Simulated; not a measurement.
# CrK2F6, LDA +U: a self-consistent calculation at fixed positions

Program: an electronic-structure code (development build), plane waves with its own PAW datasets. The cell is a known structure type with other elements put in, at an estimated volume. It was generated, and needn't be a real material.

## Input

Lengths are in Å, energies in eV and positions fractional. Keys for the starting density, mixing and convergence are left out.

```yaml
crystal:
  lattice:
    - [0.0, 4.10960816, 4.10960816]
    - [4.10960816, 0.0, 4.10960816]
    - [4.10960816, 4.10960816, 0.0]
  atoms:
    - { symbol: Cr, position: [0.0, 0.0, 0.0], spin: 2.0 }
    - { symbol: K, position: [0.25, 0.25, 0.25] }
    - { symbol: K, position: [0.75, 0.75, 0.75] }
    - { symbol: F, position: [0.773431402, 0.226568598, 0.226568598] }
    - { symbol: F, position: [0.226568598, 0.773431402, 0.773431402] }
    - { symbol: F, position: [0.226568598, 0.773431402, 0.226568598] }
    - { symbol: F, position: [0.773431402, 0.226568598, 0.773431402] }
    - { symbol: F, position: [0.226568598, 0.226568598, 0.773431402] }
    - { symbol: F, position: [0.773431402, 0.773431402, 0.226568598] }
kpoints:
  mp_grid: { grid: [4, 4, 4], shift: [0.0, 0.0, 0.0] }
magnetization:
  spin_polarized: true
scf:
  occupations: { method: fermi_dirac, width: 0.0633 }
hamiltonian:
  pseudopotentials: { kind: paw }
  xc: lda
  hubbard:
    projectors: all-electron-ortho-atomic
    sites: [{ species: Cr, l: d, u_eff: 1.71 }]
basis:
  ecutwfc: 420
```

## Result

- Free energy: -11084.1957 eV per cell, -1231.5773 eV per atom (its zero depends on the PAW datasets)
- Energy extrapolated to zero smearing: -11084.1920 eV per cell
- Valence electrons: 74
- k-points at the start of the run: 36 (the crystal's symmetry wasn't imposed)
- Spin: collinear
- Total spin moment of the cell: about 2.0 μB

Electrons near each atom are the smooth valence density's integral over a sphere (radii in Å: Cr 1.40, K 1.40, F 0.96). The spheres may overlap, only waves up to 11 Å⁻¹ are summed, and the values aren't ionic charges. The spin moments are the program's own, from other spheres that don't overlap.

| Atom | Electrons | Spin moment, μB |
|---|---|---|
| Cr 1 | 14.85 | 1.63 |
| K 2 | 7.80 | 0.00 |
| K 3 | 7.80 | 0.00 |
| F 4 | 6.67 | 0.00 |
| F 5 | 6.67 | 0.00 |
| F 6 | 6.67 | 0.00 |
| F 7 | 6.67 | 0.00 |
| F 8 | 6.67 | 0.00 |
| F 9 | 6.67 | 0.00 |

Eigenvalues of the Hubbard occupation matrices (spin up; spin down):

- Cr 1 3d: 0.31 0.36 0.36 0.97 0.97; 0.17 0.17 0.21 0.29 0.29

Long-wave Fourier components of the smooth valence density, as its integral over the cell times exp(-iG·r), in electrons:

| h k l | d, Å | Re | Im |
|---|---|---|---|
| 0 0 1 | 4.745 | 16.9 | 0.00 |
| 0 1 0 | 4.745 | 16.9 | 0.00 |
| 1 0 0 | 4.745 | 16.9 | 0.00 |
| 1 1 1 | 4.745 | 16.9 | 0.00 |
| 0 1 1 | 4.110 | 11.0 | 0.00 |
| 1 0 1 | 4.110 | 11.0 | 0.00 |
| 1 1 0 | 4.110 | 11.0 | 0.00 |
| 0 1 -1 | 2.906 | 8.95 | 0.00 |
| 1 0 -1 | 2.906 | 8.87 | 0.00 |
| 1 1 2 | 2.906 | 8.87 | 0.00 |
| 1 2 1 | 2.906 | 8.95 | 0.00 |
| 1 -1 0 | 2.906 | 8.95 | 0.00 |
| 2 1 1 | 2.906 | 8.87 | 0.00 |
| 0 1 2 | 2.478 | 6.61 | 0.00 |

This state isn't known to be the ground state.
